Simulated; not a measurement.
# Tl3Dy3Ge3, PBE: a self-consistent calculation at fixed positions

Program: an electronic-structure code (development build), plane waves with its own PAW datasets. The cell is a known structure type with other elements put in, at an estimated volume. It was generated, and needn't be a real material.

## Input

Lengths are in Å, energies in eV and positions fractional. Keys for the starting density, mixing and convergence are left out.

```yaml
crystal:
  lattice:
    - [3.734053, 6.467564, 0.0]
    - [-3.734053, 6.467564, 0.0]
    - [0.0, 0.0, 4.415147]
  atoms:
    - { symbol: Tl, position: [0.3333, 0.3334, 0.5] }
    - { symbol: Tl, position: [0.6667, 0.6666, 0.5] }
    - { symbol: Tl, position: [0.0, 0.0, 0.0] }
    - { symbol: Dy, position: [0.5845, 0.4155, 0.0] }
    - { symbol: Dy, position: [0.4155, 0.0, 0.0] }
    - { symbol: Dy, position: [0.0, 0.5845, 0.0] }
    - { symbol: Ge, position: [0.2471, 0.7529, 0.5] }
    - { symbol: Ge, position: [0.7529, 0.0, 0.5] }
    - { symbol: Ge, position: [0.0, 0.2471, 0.5] }
kpoints:
  mp_grid: { grid: [3, 3, 4], shift: [0.0, 0.0, 0.0] }
magnetization:
  spin_polarized: false
scf:
  occupations: { method: fermi_dirac }
  lower_state_search: "off"
hamiltonian:
  pseudopotentials: { kind: paw }
  xc: pbe
basis:
  ecutwfc: 420
```

## Result

- Free energy: -79024.7044 eV per cell, -8780.5227 eV per atom (its zero depends on the PAW datasets)
- Energy extrapolated to zero smearing: -79023.5190 eV per cell
- Valence electrons: 141
- k-points at the start of the run: 12
- Spin: not polarised

Electrons near each atom are the smooth valence density's integral over a sphere (radii in Å: Tl 1.40, Dy 1.40, Ge 1.40). The spheres may overlap, only waves up to 11 Å⁻¹ are summed, and the values aren't ionic charges.

| Atom | Electrons |
|---|---|
| Tl 1 | 11.53 |
| Tl 2 | 11.53 |
| Tl 3 | 11.47 |
| Dy 4 | 17.89 |
| Dy 5 | 17.89 |
| Dy 6 | 17.89 |
| Ge 7 | 12.82 |
| Ge 8 | 12.82 |
| Ge 9 | 12.82 |

Long-wave Fourier components of the smooth valence density, as its integral over the cell times exp(-iG·r), in electrons:

| h k l | d, Å | Re | Im |
|---|---|---|---|
| 0 1 0 | 6.468 | 0.29 | 0.00 |
| 1 0 0 | 6.468 | 0.30 | 0.00 |
| 1 1 0 | 6.468 | 0.30 | 0.00 |
| 0 0 1 | 4.415 | 2.97 | 0.00 |
| 1 -1 0 | 3.734 | -2.79 | -6.09 |
| 1 2 0 | 3.734 | -2.79 | -6.09 |
| 2 1 0 | 3.734 | -2.79 | 6.09 |
| 0 1 1 | 3.647 | -4.87 | 0.00 |
| 0 1 -1 | 3.647 | -4.87 | 0.00 |
| 1 0 1 | 3.647 | -4.88 | 0.00 |
| 1 0 -1 | 3.647 | -4.88 | 0.00 |
| 1 1 1 | 3.647 | -4.88 | 0.00 |
| 1 1 -1 | 3.647 | -4.88 | 0.00 |
| 0 2 0 | 3.234 | 16.2 | 0.00 |

This state isn't known to be the ground state.
